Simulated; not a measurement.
# Pt6Sb6, PBE: a self-consistent calculation at fixed positions

Program: an electronic-structure code (development build), plane waves with its own PAW datasets. The cell is a slab in vacuum. It was generated, and needn't be a real material.

## Input

Lengths are in Å, energies in eV and positions fractional. Keys for the starting density, mixing and convergence are left out.

```yaml
crystal:
  lattice:
    - [4.035859, 0.0, 0.0]
    - [2.077615, -6.366789, 0.0]
    - [0.0, 0.0, 18.175095]
  atoms:
    - { symbol: Pt, position: [0.06916, 0.051625, 0.033645] }
    - { symbol: Pt, position: [0.384511, 0.353562, 0.191392] }
    - { symbol: Pt, position: [0.71657, 0.631269, 0.353396] }
    - { symbol: Pt, position: [0.254361, 0.704319, 0.111307] }
    - { symbol: Pt, position: [0.55517, 0.012401, 0.276937] }
    - { symbol: Pt, position: [0.874058, 0.286152, 0.436376] }
    - { symbol: Sb, position: [0.58572, 0.974074, 0.127155] }
    - { symbol: Sb, position: [0.933736, 0.254067, 0.287256] }
    - { symbol: Sb, position: [0.265839, 0.545524, 0.443535] }
    - { symbol: Sb, position: [0.872567, 0.430696, 0.103694] }
    - { symbol: Sb, position: [0.192316, 0.73726, 0.258197] }
    - { symbol: Sb, position: [0.513258, 0.999316, 0.418464] }
kpoints:
  mp_grid: { grid: [5, 3, 1], shift: [0.5, 0.5, 0.0] }
magnetization:
  spin_polarized: false
scf:
  occupations: { method: fermi_dirac }
  lower_state_search: "off"
hamiltonian:
  pseudopotentials: { kind: paw }
  xc: pbe
basis:
  ecutwfc: 420
```

## Result

- Free energy: -114045.1337 eV per cell, -9503.7611 eV per atom (its zero depends on the PAW datasets)
- Energy extrapolated to zero smearing: -114045.0408 eV per cell
- Valence electrons: 198
- k-points at the start of the run: 8
- Spin: not polarised

Electrons near each atom are the smooth valence density's integral over a sphere (radii in Å: Pt 1.40, Sb 1.40). The spheres may overlap, only waves up to 11 Å⁻¹ are summed, and the values aren't ionic charges.

| Atom | Electrons |
|---|---|
| Pt 1 | 16.94 |
| Pt 2 | 17.35 |
| Pt 3 | 17.31 |
| Pt 4 | 17.27 |
| Pt 5 | 17.45 |
| Pt 6 | 17.17 |
| Sb 7 | 13.29 |
| Sb 8 | 13.37 |
| Sb 9 | 13.24 |
| Sb 10 | 13.28 |
| Sb 11 | 13.28 |
| Sb 12 | 13.19 |

Long-wave Fourier components of the smooth valence density, as its integral over the cell times exp(-iG·r), in electrons:

| h k l | d, Å | Re | Im |
|---|---|---|---|
| 0 0 1 | 18.175 | -1.59 | -131 |
| 0 0 2 | 9.088 | -8.01 | 0.41 |
| 0 1 0 | 6.367 | 2.57 | -7.26 |
| 0 0 3 | 6.058 | -3.34 | -44.8 |
| 0 1 1 | 6.009 | 13.6 | 5.91 |
| 0 1 -1 | 6.009 | 16.1 | 5.16 |
| 0 1 2 | 5.214 | 4.16 | -6.80 |
| 0 1 -2 | 5.214 | -2.72 | -3.45 |
| 0 0 4 | 4.544 | -11.0 | 1.32 |
| 0 1 3 | 4.389 | 22.7 | 16.3 |
| 0 1 -3 | 4.389 | 16.4 | -2.40 |
| 1 1 0 | 3.857 | 2.48 | -9.69 |
| 1 0 0 | 3.837 | -4.00 | -2.96 |
| 1 1 1 | 3.773 | 13.4 | 6.30 |

This state isn't known to be the ground state.
